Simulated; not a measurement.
# W3Al6, PBE: a self-consistent calculation at fixed positions

Program: an electronic-structure code (development build), plane waves with its own PAW datasets. The cell matches entry 1528542 of the Crystallography Open Database, at 1.005 times its volume per atom.

## Input

Lengths are in Å, energies in eV and positions fractional. Keys for the starting density, mixing and convergence are left out.

```yaml
crystal:
  lattice:
    - [4.750658, 0.0, 0.0]
    - [-2.375329, 4.114195, 0.0]
    - [0.0, 0.0, 6.617482]
  atoms:
    - { symbol: W, position: [0.5, 0.5, 0.1667] }
    - { symbol: W, position: [0.0, 0.5, 0.83337] }
    - { symbol: W, position: [0.5, 0.0, 0.50003] }
    - { symbol: Al, position: [0.8382, 0.1618, 0.1667] }
    - { symbol: Al, position: [0.6764, 0.8382, 0.83337] }
    - { symbol: Al, position: [0.8382, 0.6764, 0.50003] }
    - { symbol: Al, position: [0.1618, 0.8382, 0.1667] }
    - { symbol: Al, position: [0.3236, 0.1618, 0.83337] }
    - { symbol: Al, position: [0.1618, 0.3236, 0.50003] }
kpoints:
  mp_grid: { grid: [5, 5, 3], shift: [0.0, 0.0, 0.0] }
magnetization:
  spin_polarized: false
scf:
  occupations: { method: fermi_dirac }
  lower_state_search: "off"
hamiltonian:
  pseudopotentials: { kind: paw }
  xc: pbe
basis:
  ecutwfc: 420
```

## Result

- Free energy: -34379.2860 eV per cell, -3819.9207 eV per atom (its zero depends on the PAW datasets)
- Energy extrapolated to zero smearing: -34379.1837 eV per cell
- Valence electrons: 60
- k-points at the start of the run: 10
- Spin: not polarised

Electrons near each atom are the smooth valence density's integral over a sphere (radii in Å: W 1.40, Al 1.40). The spheres may overlap, only waves up to 11 Å⁻¹ are summed, and the values aren't ionic charges.

| Atom | Electrons |
|---|---|
| W 1 | 12.59 |
| W 2 | 12.59 |
| W 3 | 12.59 |
| Al 4 | 2.66 |
| Al 5 | 2.66 |
| Al 6 | 2.66 |
| Al 7 | 2.66 |
| Al 8 | 2.66 |
| Al 9 | 2.66 |

Long-wave Fourier components of the smooth valence density, as its integral over the cell times exp(-iG·r), in electrons:

| h k l | d, Å | Re | Im |
|---|---|---|---|
| 0 1 0 | 4.114 | -8.23 | 0.00 |
| 1 0 0 | 4.114 | -8.23 | 0.00 |
| 1 -1 0 | 4.114 | -8.23 | 0.00 |
| 0 1 1 | 3.494 | -15.4 | 0.00 |
| 0 1 -1 | 3.494 | -15.4 | 0.00 |
| 1 0 1 | 3.494 | 7.73 | 13.4 |
| 1 0 -1 | 3.494 | 7.73 | -13.4 |
| 1 -1 1 | 3.494 | 7.72 | -13.4 |
| 1 -1 -1 | 3.494 | 7.72 | 13.4 |
| 0 1 2 | 2.578 | 11.6 | 0.00 |
| 0 1 -2 | 2.578 | 11.6 | 0.00 |
| 1 0 2 | 2.578 | -5.79 | 10.0 |
| 1 0 -2 | 2.578 | -5.79 | -10.0 |
| 1 -1 2 | 2.578 | -5.80 | -10.0 |

This state isn't known to be the ground state.
